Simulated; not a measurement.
# CoZrGe3, PBE: a self-consistent calculation at fixed positions

Program: an electronic-structure code (development build), plane waves with its own PAW datasets. The cell is a known structure type with other elements put in, then strained and with its atoms displaced. It was generated, and needn't be a real material.

## Input

Lengths are in Å, energies in eV and positions fractional. Keys for the starting density, mixing and convergence are left out.

```yaml
crystal:
  lattice:
    - [0.060022, 4.295546, -0.027984]
    - [4.039477, 0.060022, -0.156939]
    - [2.228334, 2.209627, -4.750889]
  atoms:
    - { symbol: Co, position: [0.062462, 0.046695, 0.014011] }
    - { symbol: Zr, position: [0.312008, 0.356407, 0.315125] }
    - { symbol: Ge, position: [0.807696, 0.770378, 0.4234] }
    - { symbol: Ge, position: [0.576966, 0.066069, 0.814433] }
    - { symbol: Ge, position: [0.071799, 0.579638, 0.805862] }
kpoints:
  mp_grid: { grid: [5, 5, 4], shift: [0.0, 0.0, 0.0] }
magnetization:
  spin_polarized: false
scf:
  occupations: { method: fermi_dirac }
  lower_state_search: "off"
hamiltonian:
  pseudopotentials: { kind: paw }
  xc: pbe
basis:
  ecutwfc: 420
```

## Result

- Free energy: -22193.5125 eV per cell, -4438.7025 eV per atom (its zero depends on the PAW datasets)
- Energy extrapolated to zero smearing: -22193.4682 eV per cell
- Valence electrons: 71
- k-points at the start of the run: 51
- Spin: not polarised

Electrons near each atom are the smooth valence density's integral over a sphere (radii in Å: Co 1.39, Zr 1.40, Ge 1.40). The spheres may overlap, only waves up to 11 Å⁻¹ are summed, and the values aren't ionic charges.

| Atom | Electrons |
|---|---|
| Co 1 | 18.22 |
| Zr 2 | 9.97 |
| Ge 3 | 13.74 |
| Ge 4 | 13.35 |
| Ge 5 | 13.52 |

Long-wave Fourier components of the smooth valence density, as its integral over the cell times exp(-iG·r), in electrons:

| h k l | d, Å | Re | Im |
|---|---|---|---|
| 0 0 1 | 4.648 | 9.71 | 7.12 |
| 1 0 1 | 3.916 | 7.92 | -11.4 |
| 1 0 0 | 3.881 | 14.3 | -1.91 |
| 0 1 1 | 3.805 | 13.1 | -8.67 |
| 0 1 0 | 3.598 | 10.6 | 1.79 |
| 1 1 1 | 2.980 | 5.92 | -13.5 |
| 1 -1 0 | 2.898 | 8.11 | -1.67 |
| 1 1 2 | 2.586 | -3.70 | -35.2 |
| 0 1 2 | 2.553 | 8.71 | 1.04 |
| 1 0 2 | 2.527 | 7.95 | 2.19 |
| 1 -1 -1 | 2.513 | -4.24 | 25.3 |
| 1 0 -1 | 2.499 | 8.77 | -9.01 |
| 1 1 0 | 2.438 | -11.2 | 14.2 |
| 1 -1 1 | 2.408 | -4.07 | -23.8 |

This state isn't known to be the ground state.
